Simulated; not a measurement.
# Ni2Y2In4, PBE: a self-consistent calculation at fixed positions

Program: an electronic-structure code (development build), plane waves with its own PAW datasets. The cell is strained, with displaced atoms. It was generated, and needn't be a real material.

## Input

Lengths are in Å, energies in eV and positions fractional. Keys for the starting density, mixing and convergence are left out.

```yaml
crystal:
  lattice:
    - [4.256556, 0.181249, -0.086363]
    - [1.909445, -5.198344, 0.082264]
    - [0.146099, 0.175767, -7.568629]
  atoms:
    - { symbol: Ni, position: [0.782724, 0.419655, 0.729309] }
    - { symbol: Ni, position: [0.231641, 0.554468, 0.223214] }
    - { symbol: "Y", position: [0.071494, 0.910011, 0.746048] }
    - { symbol: "Y", position: [0.945115, 0.119305, 0.26244] }
    - { symbol: In, position: [0.360792, 0.283505, 0.947433] }
    - { symbol: In, position: [0.593399, 0.736079, 0.416913] }
    - { symbol: In, position: [0.626947, 0.716575, 0.046929] }
    - { symbol: In, position: [0.362796, 0.30003, 0.567349] }
kpoints:
  mp_grid: { grid: [5, 4, 3], shift: [0.0, 0.5, 0.5] }
magnetization:
  spin_polarized: false
scf:
  occupations: { method: fermi_dirac, width: 0.0391 }
  lower_state_search: "off"
hamiltonian:
  pseudopotentials: { kind: paw }
  xc: pbe
basis:
  ecutwfc: 420
```

## Result

- Free energy: -41770.6679 eV per cell, -5221.3335 eV per atom (its zero depends on the PAW datasets)
- Energy extrapolated to zero smearing: -41770.6545 eV per cell
- Valence electrons: 110
- k-points at the start of the run: 30
- Spin: not polarised

Electrons near each atom are the smooth valence density's integral over a sphere (radii in Å: Ni 1.38, Y 1.40, In 1.40). The spheres may overlap, only waves up to 11 Å⁻¹ are summed, and the values aren't ionic charges.

| Atom | Electrons |
|---|---|
| Ni 1 | 17.66 |
| Ni 2 | 17.70 |
| Y 3 | 8.85 |
| Y 4 | 8.83 |
| In 5 | 11.65 |
| In 6 | 11.61 |
| In 7 | 11.61 |
| In 8 | 11.68 |

Long-wave Fourier components of the smooth valence density, as its integral over the cell times exp(-iG·r), in electrons:

| h k l | d, Å | Re | Im |
|---|---|---|---|
| 0 0 1 | 7.558 | 1.13 | -0.52 |
| 0 1 0 | 5.271 | -25.3 | -3.16 |
| 0 1 -1 | 4.417 | -20.1 | 1.40 |
| 0 1 1 | 4.236 | 16.6 | 3.21 |
| 1 0 0 | 4.054 | -8.84 | -3.34 |
| 1 1 0 | 3.829 | 0.79 | -2.22 |
| 0 0 2 | 3.779 | -16.6 | -6.57 |
| 1 0 1 | 3.653 | -15.3 | -0.61 |
| 1 0 -1 | 3.497 | 14.6 | -5.24 |
| 1 1 1 | 3.439 | 11.3 | 5.14 |
| 1 1 -1 | 3.392 | -16.3 | 2.37 |
| 0 1 -2 | 3.138 | 13.8 | -6.85 |
| 0 1 2 | 3.009 | 8.29 | 11.0 |
| 1 0 2 | 2.839 | -29.6 | -3.76 |

This state isn't known to be the ground state.
